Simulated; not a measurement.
# P2, BLYP: a self-consistent calculation at fixed positions

Program: an electronic-structure code (development build), plane waves with its own PAW datasets. The system is an isolated atom, molecule or cluster in a periodic box.

## Input

Lengths are in Å, energies in eV and positions fractional. Keys for the starting density, mixing and convergence are left out.

```yaml
crystal:
  lattice:
    - [11.167582, 0.0, 0.0]
    - [0.0, 9.210718, 0.0]
    - [0.0, 0.0, 10.642277]
  atoms:
    - { symbol: P, position: [0.97749, 0.211078, 0.003133] }
    - { symbol: P, position: [0.804361, 0.262854, 0.068064] }
kpoints:
  mp_grid: { grid: [1, 1, 1], shift: [0.0, 0.0, 0.0] }
magnetization:
  spin_polarized: false
scf:
  occupations: { method: gaussian, width: 0.0701 }
  lower_state_search: "off"
hamiltonian:
  pseudopotentials: { kind: paw }
  xc: blyp
basis:
  ecutwfc: 420
```

## Result

- Free energy: -1518.0557 eV per cell, -759.0278 eV per atom (its zero depends on the PAW datasets)
- Energy extrapolated to zero smearing: -1518.0557 eV per cell
- Valence electrons: 10
- k-points at the start of the run: 1
- Spin: not polarised

Electrons near each atom are the smooth valence density's integral over a sphere (radii in Å: P 1.39). The spheres may overlap, only waves up to 11 Å⁻¹ are summed, and the values aren't ionic charges.

| Atom | Electrons |
|---|---|
| P 1 | 4.16 |
| P 2 | 4.16 |

Long-wave Fourier components of the smooth valence density, as its integral over the cell times exp(-iG·r), in electrons:

| h k l | d, Å | Re | Im |
|---|---|---|---|
| 1 0 0 | 11.168 | 6.14 | 5.02 |
| 0 0 1 | 10.642 | 8.74 | -1.99 |
| 0 1 0 | 9.211 | 0.72 | -8.74 |
| 1 0 1 | 7.704 | 7.14 | 3.55 |
| 1 0 -1 | 7.704 | 3.85 | 4.94 |
| 1 1 0 | 7.106 | 5.30 | -5.49 |
| 1 -1 0 | 7.106 | -3.57 | 5.18 |
| 0 1 1 | 6.965 | -1.08 | -7.54 |
| 0 1 -1 | 6.965 | 2.45 | -7.76 |
| 1 1 1 | 5.910 | 3.83 | -6.34 |
| 1 1 -1 | 5.910 | 5.27 | -3.45 |
| 1 -1 1 | 5.910 | -2.45 | 6.14 |
| 1 -1 -1 | 5.910 | -3.46 | 3.18 |
| 2 0 0 | 5.584 | 0.70 | 3.44 |

This state isn't known to be the ground state.
